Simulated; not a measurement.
# B4Ru4Gd2, PBE: a self-consistent calculation at fixed positions

Program: an electronic-structure code (development build), plane waves with its own PAW datasets. The cell is a known structure type with other elements put in, then strained and with its atoms displaced. It was generated, and needn't be a real material.

## Input

Lengths are in Å, energies in eV and positions fractional. Keys for the starting density, mixing and convergence are left out.

```yaml
crystal:
  lattice:
    - [-0.004736, 4.52624, 2.846315]
    - [0.006665, -4.544029, 2.874615]
    - [5.254096, 0.002274, -2.858683]
  atoms:
    - { symbol: B, position: [0.695947, 0.806145, 0.247345] }
    - { symbol: B, position: [0.054276, 0.443899, 0.25104] }
    - { symbol: B, position: [0.303631, 0.197945, 0.748236] }
    - { symbol: B, position: [0.936772, 0.557324, 0.745915] }
    - { symbol: Ru, position: [0.735163, 0.491197, 0.986721] }
    - { symbol: Ru, position: [0.004878, 0.75456, 0.512442] }
    - { symbol: Ru, position: [0.269827, 0.50913, 0.011765] }
    - { symbol: Ru, position: [0.99171, 0.241699, 0.499441] }
    - { symbol: Gd, position: [0.372298, 0.118772, 0.255553] }
    - { symbol: Gd, position: [0.631435, 0.870055, 0.749521] }
kpoints:
  mp_grid: { grid: [4, 4, 4], shift: [0.5, 0.0, 0.5] }
magnetization:
  spin_polarized: false
scf:
  occupations: { method: fermi_dirac }
  lower_state_search: "off"
hamiltonian:
  pseudopotentials: { kind: paw }
  xc: pbe
basis:
  ecutwfc: 420
```

## Result

- Free energy: -42792.7316 eV per cell, -4279.2732 eV per atom (its zero depends on the PAW datasets)
- Energy extrapolated to zero smearing: -42791.8916 eV per cell
- Valence electrons: 112
- k-points at the start of the run: 32
- Spin: not polarised

Electrons near each atom are the smooth valence density's integral over a sphere (radii in Å: B 1.15, Ru 1.40, Gd 1.40). The spheres may overlap, only waves up to 11 Å⁻¹ are summed, and the values aren't ionic charges.

| Atom | Electrons |
|---|---|
| B 1 | 3.38 |
| B 2 | 3.15 |
| B 3 | 3.41 |
| B 4 | 3.29 |
| Ru 5 | 15.85 |
| Ru 6 | 15.84 |
| Ru 7 | 15.83 |
| Ru 8 | 15.83 |
| Gd 9 | 15.89 |
| Gd 10 | 15.90 |

Long-wave Fourier components of the smooth valence density, as its integral over the cell times exp(-iG·r), in electrons:

| h k l | d, Å | Re | Im |
|---|---|---|---|
| 0 0 1 | 5.255 | -0.67 | 1.15 |
| 1 -1 0 | 4.535 | 2.15 | -0.11 |
| 0 1 0 | 4.409 | -7.29 | 0.72 |
| 0 1 -1 | 4.402 | -8.75 | 1.20 |
| 1 0 -1 | 4.386 | -8.21 | -1.04 |
| 1 0 0 | 4.384 | 6.17 | 0.64 |
| 1 -1 -1 | 3.438 | 17.5 | -0.80 |
| 1 -1 1 | 3.429 | -15.0 | 1.56 |
| 1 1 -1 | 2.860 | 1.89 | -0.03 |
| 0 1 1 | 2.843 | -32.6 | -0.30 |
| 0 1 -2 | 2.838 | -32.3 | -0.88 |
| 1 0 -2 | 2.836 | 30.8 | 1.77 |
| 1 0 1 | 2.834 | -34.6 | 0.93 |
| 0 0 2 | 2.627 | 10.4 | -0.62 |

This state isn't known to be the ground state.
